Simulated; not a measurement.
# PdPtF6, r2SCANh: a self-consistent calculation at fixed positions

Program: an electronic-structure code (development build), plane waves with its own PAW datasets. The cell matches entry 1538920 of the Crystallography Open Database, at 1.007 times its volume per atom.

## Input

Lengths are in Å, energies in eV and positions fractional. Keys for the starting density, mixing and convergence are left out.

```yaml
crystal:
  lattice:
    - [5.049442, 0.0, 0.0]
    - [-2.524721, 4.372949, 0.0]
    - [0.0, -2.915296, 4.782838]
  atoms:
    - { symbol: Pd, position: [0.0, 0.0, 0.0] }
    - { symbol: Pt, position: [0.5, 0.0, 0.5] }
    - { symbol: F, position: [0.2743, 0.1651, 0.7361] }
    - { symbol: F, position: [0.571, 0.8453, 0.7361] }
    - { symbol: F, position: [0.8908, 0.4618, 0.7361] }
    - { symbol: F, position: [0.7257, 0.8349, 0.2639] }
    - { symbol: F, position: [0.429, 0.1547, 0.2639] }
    - { symbol: F, position: [0.1092, 0.5382, 0.2639] }
kpoints:
  mp_grid: { grid: [3, 3, 2], shift: [0, 0, 0] }
magnetization:
  spin_polarized: false
scf:
  occupations: { method: fermi_dirac }
hamiltonian:
  pseudopotentials: { kind: paw }
  xc: r2scanh
basis:
  ecutwfc: 500
```

## Result

The hybrid ran on the mesh above. Its free energy and density were then corrected to a 4×5×4 mesh, by adding the change that an r2SCAN run showed between the two meshes.

- Free energy: -24371.4001 eV per cell, -3046.4250 eV per atom (its zero depends on the PAW datasets)
- Valence electrons: 78
- k-points at the start of the run: 10
- Spin: not polarised

Electrons near each atom are the smooth valence density's integral over a sphere (radii in Å: Pd 1.40, Pt 1.40, F 0.96). The spheres may overlap, only waves up to 11 Å⁻¹ are summed, and the values aren't ionic charges.

| Atom | Electrons |
|---|---|
| Pd 1 | 16.84 |
| Pt 2 | 17.67 |
| F 3 | 6.74 |
| F 4 | 6.74 |
| F 5 | 6.74 |
| F 6 | 6.74 |
| F 7 | 6.74 |
| F 8 | 6.74 |

Long-wave Fourier components of the smooth valence density, as its integral over the cell times exp(-iG·r), in electrons:

| h k l | d, Å | Re | Im |
|---|---|---|---|
| 0 0 1 | 4.783 | -2.77 | 0.00 |
| 0 1 -1 | 4.183 | -2.78 | 0.00 |
| 1 0 0 | 4.183 | -2.78 | 0.00 |
| 1 -1 0 | 4.183 | -2.79 | 0.00 |
| 0 1 0 | 3.734 | 26.7 | 0.00 |
| 1 0 -1 | 3.734 | 26.7 | 0.00 |
| 1 -1 1 | 3.734 | 26.7 | 0.00 |
| 1 0 1 | 2.773 | 20.1 | 0.00 |
| 1 -1 -1 | 2.773 | 20.1 | 0.00 |
| 0 1 -2 | 2.773 | 20.1 | 0.00 |
| 1 1 -1 | 2.525 | 4.60 | 0.00 |
| 1 -2 1 | 2.525 | 4.60 | 0.00 |
| 2 -1 0 | 2.525 | 4.60 | 0.00 |
| 0 1 1 | 2.399 | 3.55 | 0.00 |

This state isn't known to be the ground state.
